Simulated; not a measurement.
# Mg4La2, a composed functional: a self-consistent calculation at fixed positions

Program: an electronic-structure code (development build), plane waves with its own PAW datasets. The cell matches entry 1522174 of the Crystallography Open Database, at 1.044 times its volume per atom.

## Input

Lengths are in Å, energies in eV and positions fractional. Keys for the starting density, mixing and convergence are left out.

```yaml
crystal:
  lattice:
    - [0.0, 4.451, 4.451]
    - [4.451, 0.0, 4.451]
    - [4.451, 4.451, 0.0]
  atoms:
    - { symbol: Mg, position: [0.625, 0.625, 0.625] }
    - { symbol: Mg, position: [0.125, 0.625, 0.625] }
    - { symbol: Mg, position: [0.625, 0.625, 0.125] }
    - { symbol: Mg, position: [0.625, 0.125, 0.625] }
    - { symbol: La, position: [0.0, 0.0, 0.0] }
    - { symbol: La, position: [0.25, 0.25, 0.25] }
kpoints:
  mp_grid: { grid: [4, 4, 4], shift: [0.0, 0.0, 0.0] }
magnetization:
  spin_polarized: false
scf:
  occupations: { method: cold, width: 0.2386 }
  lower_state_search: "off"
hamiltonian:
  pseudopotentials: { kind: paw }
  xc: { exchange: rpbe, correlation: none }
basis:
  ecutwfc: 420
```

## Result

- Free energy: -20007.1978 eV per cell, -3334.5330 eV per atom (its zero depends on the PAW datasets)
- Energy extrapolated to zero smearing: -20007.1876 eV per cell
- Valence electrons: 62
- k-points at the start of the run: 8
- Spin: not polarised

Electrons near each atom are the smooth valence density's integral over a sphere (radii in Å: Mg 1.40, La 1.40). The spheres may overlap, only waves up to 11 Å⁻¹ are summed, and the values aren't ionic charges.

| Atom | Electrons |
|---|---|
| Mg 1 | 8.90 |
| Mg 2 | 8.90 |
| Mg 3 | 8.90 |
| Mg 4 | 8.90 |
| La 5 | 8.17 |
| La 6 | 8.17 |

Long-wave Fourier components of the smooth valence density, as its integral over the cell times exp(-iG·r), in electrons:

| h k l | d, Å | Re | Im |
|---|---|---|---|
| 0 0 1 | 5.140 | -4.81 | 4.81 |
| 0 1 0 | 5.140 | -4.81 | 4.81 |
| 1 0 0 | 5.140 | -4.81 | 4.81 |
| 1 1 1 | 5.140 | -4.81 | -4.81 |
| 0 1 -1 | 3.147 | 8.40 | 0.00 |
| 1 0 -1 | 3.147 | 8.40 | 0.00 |
| 1 1 2 | 3.147 | 8.40 | 0.00 |
| 1 -1 0 | 3.147 | 8.40 | 0.00 |
| 1 2 1 | 3.147 | 8.40 | 0.00 |
| 2 1 1 | 3.147 | 8.40 | 0.00 |
| 0 1 2 | 2.684 | 12.8 | 12.8 |
| 0 2 1 | 2.684 | 12.8 | 12.8 |
| 1 0 2 | 2.684 | 12.8 | 12.8 |
| 1 1 -1 | 2.684 | 12.8 | -12.8 |

This state isn't known to be the ground state.
